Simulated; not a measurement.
# NaLi5Sn4, ωPBEh: a self-consistent calculation at fixed positions

Program: an electronic-structure code (development build), plane waves with its own PAW datasets. The cell is strained, with displaced atoms. It was generated, and needn't be a real material.

## Input

Lengths are in Å, energies in eV and positions fractional. Keys for the starting density, mixing and convergence are left out.

```yaml
crystal:
  lattice:
    - [4.828749, -0.008499, 0.057848]
    - [-2.421735, 4.215247, -0.003052]
    - [-2.286968, 1.474979, 10.994037]
  atoms:
    - { symbol: Na, position: [0.55527, 0.535814, 0.495362] }
    - { symbol: Li, position: [0.594554, 0.347626, 0.774898] }
    - { symbol: Li, position: [0.931278, 0.054649, 0.817764] }
    - { symbol: Sn, position: [0.813664, 0.170888, 0.310536] }
    - { symbol: Sn, position: [0.717264, 0.357835, 0.042239] }
    - { symbol: Li, position: [0.84232, 0.144902, 0.572369] }
    - { symbol: Sn, position: [0.173635, 0.770079, 0.664859] }
    - { symbol: Li, position: [0.060824, 0.914444, 0.175707] }
    - { symbol: Sn, position: [0.26462, 0.601875, 0.938961] }
    - { symbol: Li, position: [0.15395, 0.842673, 0.40239] }
kpoints:
  mp_grid: { grid: [3, 3, 1], shift: [0, 0, 0] }
magnetization:
  spin_polarized: false
scf:
  occupations: { method: fermi_dirac }
hamiltonian:
  pseudopotentials: { kind: paw }
  xc: wpbeh
basis:
  ecutwfc: 420
```

## Result

The hybrid ran on the mesh above. Its free energy and density were then corrected to a 4×4×2 mesh, by adding the change that a PBE run showed between the two meshes.

- Free energy: -26613.7836 eV per cell, -2661.3784 eV per atom (its zero depends on the PAW datasets)
- Valence electrons: 80
- k-points at the start of the run: 5
- Spin: not polarised

Electrons near each atom are the smooth valence density's integral over a sphere (radii in Å: Na 1.40, Li 1.40, Sn 1.40). The spheres may overlap, only waves up to 11 Å⁻¹ are summed, and the values aren't ionic charges.

| Atom | Electrons |
|---|---|
| Na 1 | 8.33 |
| Li 2 | 2.63 |
| Li 3 | 2.56 |
| Sn 4 | 12.20 |
| Sn 5 | 12.26 |
| Li 6 | 2.65 |
| Sn 7 | 12.27 |
| Li 8 | 2.50 |
| Sn 9 | 12.26 |
| Li 10 | 2.68 |

Long-wave Fourier components of the smooth valence density, as its integral over the cell times exp(-iG·r), in electrons:

| h k l | d, Å | Re | Im |
|---|---|---|---|
| 0 0 1 | 11.011 | 2.76 | 2.77 |
| 0 0 2 | 5.506 | 9.11 | 1.44 |
| 0 1 0 | 4.170 | -10.5 | -0.29 |
| 1 0 0 | 4.162 | 3.33 | 4.03 |
| 1 -1 -1 | 4.154 | -13.7 | 2.17 |
| 0 1 1 | 4.092 | -25.8 | -11.2 |
| 1 -1 0 | 4.080 | -17.8 | -0.24 |
| 1 0 -1 | 4.028 | -18.7 | 0.00 |
| 1 0 1 | 3.772 | 17.2 | -2.23 |
| 0 1 -1 | 3.733 | 6.24 | 0.09 |
| 1 -1 -2 | 3.718 | 21.6 | -4.40 |
| 0 0 3 | 3.671 | 17.2 | 3.63 |
| 0 1 2 | 3.571 | -15.9 | 0.98 |
| 1 -1 1 | 3.565 | -4.92 | -0.66 |

This state isn't known to be the ground state.
